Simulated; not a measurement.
# Se2Na4, a composed functional: a self-consistent calculation at fixed positions

Program: an electronic-structure code (development build), plane waves with its own PAW datasets. The cell is strained, with displaced atoms. It was generated, and needn't be a real material.

## Input

Lengths are in Å, energies in eV and positions fractional. Keys for the starting density, mixing and convergence are left out.

```yaml
crystal:
  lattice:
    - [-3.548876, 0.035609, 3.432429]
    - [3.476247, 0.003863, 3.3598]
    - [-0.031746, 6.920106, 0.039472]
  atoms:
    - { symbol: Se, position: [0.96454, 0.933138, 0.96206] }
    - { symbol: Se, position: [0.530191, 0.479296, 0.45814] }
    - { symbol: Na, position: [0.911781, 0.470687, 0.190793] }
    - { symbol: Na, position: [0.474186, 0.914404, 0.727187] }
    - { symbol: Na, position: [0.060604, 0.569839, 0.793431] }
    - { symbol: Na, position: [0.502733, 0.974705, 0.268327] }
kpoints:
  mp_grid: { grid: [4, 4, 3], shift: [0.5, 0.5, 0.5] }
magnetization:
  spin_polarized: false
scf:
  occupations: { method: methfessel_paxton, width: 0.0124 }
  lower_state_search: "off"
hamiltonian:
  pseudopotentials: { kind: paw }
  xc: { exchange: r2scan, correlation: pbesol }
basis:
  ecutwfc: 500
```

## Result

- Free energy: -16935.7825 eV per cell, -2822.6304 eV per atom (its zero depends on the PAW datasets)
- Energy extrapolated to zero smearing: -16935.7825 eV per cell
- Valence electrons: 68
- k-points at the start of the run: 24
- Spin: not polarised

Electrons near each atom are the smooth valence density's integral over a sphere (radii in Å: Se 1.40, Na 1.40). The spheres may overlap, only waves up to 11 Å⁻¹ are summed, and the values aren't ionic charges.

| Atom | Electrons |
|---|---|
| Se 1 | 15.20 |
| Se 2 | 15.09 |
| Na 3 | 8.35 |
| Na 4 | 8.25 |
| Na 5 | 8.59 |
| Na 6 | 8.28 |

Long-wave Fourier components of the smooth valence density, as its integral over the cell times exp(-iG·r), in electrons:

| h k l | d, Å | Re | Im |
|---|---|---|---|
| 0 0 1 | 6.920 | 3.11 | -0.17 |
| 1 0 0 | 4.934 | -1.68 | 5.85 |
| 0 1 0 | 4.832 | -1.40 | 10.9 |
| 1 0 1 | 4.045 | 38.1 | 8.45 |
| 1 0 -1 | 3.990 | 23.0 | -5.91 |
| 0 1 1 | 3.965 | 9.23 | 12.0 |
| 0 1 -1 | 3.958 | 26.1 | 0.92 |
| 1 -1 0 | 3.512 | -3.72 | -5.33 |
| 0 0 2 | 3.460 | -3.66 | 10.0 |
| 1 1 0 | 3.395 | -0.81 | 1.32 |
| 1 -1 1 | 3.143 | -5.61 | -0.68 |
| 1 -1 -1 | 3.120 | 1.53 | 0.08 |
| 1 1 1 | 3.062 | -10.9 | 8.49 |
| 1 1 -1 | 3.035 | 3.74 | 6.52 |

This state isn't known to be the ground state.
